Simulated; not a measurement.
# Br8Te4, PBE: a self-consistent calculation at fixed positions

Program: an electronic-structure code (development build), plane waves with its own PAW datasets. The cell is a known structure type with other elements put in, then strained and with its atoms displaced. It was generated, and needn't be a real material.

## Input

Lengths are in Å, energies in eV and positions fractional. Keys for the starting density, mixing and convergence are left out.

```yaml
crystal:
  lattice:
    - [9.0549, -0.100886, -0.013859]
    - [-0.055867, 5.080984, 0.052203]
    - [3.531727, 0.047742, 8.338469]
  atoms:
    - { symbol: Br, position: [0.630376, 0.176663, 0.378328] }
    - { symbol: Br, position: [0.841844, 0.667537, 0.157002] }
    - { symbol: Br, position: [0.350207, 0.844666, 0.653114] }
    - { symbol: Br, position: [0.134258, 0.342218, 0.862541] }
    - { symbol: Br, position: [0.352004, 0.807089, 0.980895] }
    - { symbol: Br, position: [0.167847, 0.350558, 0.511437] }
    - { symbol: Br, position: [0.655048, 0.141653, 0.998081] }
    - { symbol: Br, position: [0.845572, 0.65876, 0.509011] }
    - { symbol: Te, position: [0.00719, 0.185094, 0.243021] }
    - { symbol: Te, position: [0.462483, 0.665177, 0.273496] }
    - { symbol: Te, position: [0.956104, 0.852555, 0.741711] }
    - { symbol: Te, position: [0.520225, 0.308447, 0.76354] }
kpoints:
  mp_grid: { grid: [2, 4, 2], shift: [0.5, 0.0, 0.0] }
magnetization:
  spin_polarized: false
scf:
  occupations: { method: fermi_dirac }
  lower_state_search: "off"
hamiltonian:
  pseudopotentials: { kind: paw }
  xc: pbe
basis:
  ecutwfc: 420
```

## Result

- Free energy: -50181.1323 eV per cell, -4181.7610 eV per atom (its zero depends on the PAW datasets)
- Energy extrapolated to zero smearing: -50180.9021 eV per cell
- Valence electrons: 120
- k-points at the start of the run: 8
- Spin: not polarised

Electrons near each atom are the smooth valence density's integral over a sphere (radii in Å: Br 1.40, Te 1.40). The spheres may overlap, only waves up to 11 Å⁻¹ are summed, and the values aren't ionic charges.

| Atom | Electrons |
|---|---|
| Br 1 | 5.91 |
| Br 2 | 5.91 |
| Br 3 | 5.91 |
| Br 4 | 5.90 |
| Br 5 | 5.89 |
| Br 6 | 5.89 |
| Br 7 | 5.90 |
| Br 8 | 5.90 |
| Te 9 | 13.71 |
| Te 10 | 13.71 |
| Te 11 | 13.73 |
| Te 12 | 13.70 |

Long-wave Fourier components of the smooth valence density, as its integral over the cell times exp(-iG·r), in electrons:

| h k l | d, Å | Re | Im |
|---|---|---|---|
| 0 0 1 | 8.342 | -1.61 | 2.04 |
| 1 0 0 | 8.341 | -1.04 | 1.69 |
| 1 0 1 | 7.545 | 2.58 | -0.37 |
| 0 1 0 | 5.079 | 0.70 | -1.64 |
| 1 0 -1 | 5.005 | -6.86 | 0.92 |
| 1 0 2 | 4.495 | -0.03 | -10.0 |
| 2 0 1 | 4.494 | 0.90 | -2.50 |
| 1 -1 0 | 4.394 | 10.0 | 4.17 |
| 0 1 1 | 4.379 | 4.70 | 2.39 |
| 0 1 -1 | 4.299 | 3.37 | -7.03 |
| 1 1 0 | 4.284 | 11.1 | 2.55 |
| 1 -1 1 | 4.227 | 27.0 | 2.94 |
| 1 1 1 | 4.200 | -28.6 | -2.16 |
| 0 0 2 | 4.171 | -32.1 | 3.74 |

This state isn't known to be the ground state.
